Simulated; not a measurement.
# O8Pt6As2, a composed functional: a self-consistent calculation at fixed positions

Program: an electronic-structure code (development build), plane waves with its own PAW datasets. The cell is a known structure type with other elements put in, then strained and with its atoms displaced. It was generated, and needn't be a real material.

## Input

Lengths are in Å, energies in eV and positions fractional. Keys for the starting density, mixing and convergence are left out.

```yaml
crystal:
  lattice:
    - [6.062398, 0.000932, 0.047935]
    - [0.000932, 6.07286, 0.021403]
    - [0.047935, 0.021403, 5.966417]
  atoms:
    - { symbol: O, position: [0.35086, 0.34868, 0.357847] }
    - { symbol: O, position: [0.840617, 0.156757, 0.140618] }
    - { symbol: O, position: [0.638154, 0.635514, 0.359223] }
    - { symbol: O, position: [0.144477, 0.86309, 0.157091] }
    - { symbol: O, position: [0.347899, 0.665628, 0.643047] }
    - { symbol: O, position: [0.867366, 0.868046, 0.851741] }
    - { symbol: O, position: [0.64618, 0.349716, 0.657633] }
    - { symbol: O, position: [0.148306, 0.138338, 0.857473] }
    - { symbol: Pt, position: [0.502604, 0.244844, 0.992552] }
    - { symbol: Pt, position: [0.757928, 0.001388, 0.501066] }
    - { symbol: Pt, position: [0.502261, 0.74911, 0.006516] }
    - { symbol: Pt, position: [0.259493, 0.020986, 0.506662] }
    - { symbol: Pt, position: [0.99913, 0.505368, 0.245862] }
    - { symbol: Pt, position: [0.013922, 0.500568, 0.755708] }
    - { symbol: As, position: [0.994158, 0.007975, 0.994962] }
    - { symbol: As, position: [0.498294, 0.495743, 0.502554] }
kpoints:
  mp_grid: { grid: [3, 3, 3], shift: [0.5, 0.5, 0.5] }
magnetization:
  spin_polarized: false
scf:
  occupations: { method: fermi_dirac }
  lower_state_search: "off"
hamiltonian:
  pseudopotentials: { kind: paw }
  xc: { exchange: r2scan, correlation: pbe }
basis:
  ecutwfc: 500
```

## Result

- Free energy: -89455.3277 eV per cell, -5590.9580 eV per atom (its zero depends on the PAW datasets)
- Energy extrapolated to zero smearing: -89454.9963 eV per cell
- Valence electrons: 186
- k-points at the start of the run: 14
- Spin: not polarised

Electrons near each atom are the smooth valence density's integral over a sphere (radii in Å: O 0.95, Pt 1.40, As 1.40). The spheres may overlap, only waves up to 11 Å⁻¹ are summed, and the values aren't ionic charges.

| Atom | Electrons |
|---|---|
| O 1 | 5.98 |
| O 2 | 5.95 |
| O 3 | 6.14 |
| O 4 | 5.88 |
| O 5 | 5.87 |
| O 6 | 6.20 |
| O 7 | 5.93 |
| O 8 | 6.16 |
| Pt 9 | 16.60 |
| Pt 10 | 16.58 |
| Pt 11 | 16.56 |
| Pt 12 | 16.60 |
| Pt 13 | 16.56 |
| Pt 14 | 16.58 |
| As 15 | 20.14 |
| As 16 | 19.45 |

Long-wave Fourier components of the smooth valence density, as its integral over the cell times exp(-iG·r), in electrons:

| h k l | d, Å | Re | Im |
|---|---|---|---|
| 0 1 0 | 6.073 | 1.36 | -3.17 |
| 1 0 0 | 6.062 | -0.19 | -0.84 |
| 0 0 1 | 5.966 | 0.84 | 1.70 |
| 1 1 0 | 4.291 | 10.3 | 1.59 |
| 1 -1 0 | 4.290 | 11.0 | 0.48 |
| 1 0 1 | 4.286 | 13.5 | 1.99 |
| 0 1 1 | 4.271 | 12.1 | 2.33 |
| 0 1 -1 | 4.241 | 9.15 | -1.02 |
| 1 0 -1 | 4.218 | 10.4 | 1.09 |
| 1 1 1 | 3.511 | -0.59 | 0.46 |
| 1 -1 1 | 3.493 | -2.52 | 1.26 |
| 1 -1 -1 | 3.473 | -2.42 | 0.71 |
| 1 1 -1 | 3.457 | 2.75 | -1.47 |
| 0 2 0 | 3.036 | 32.7 | -4.72 |

This state isn't known to be the ground state.
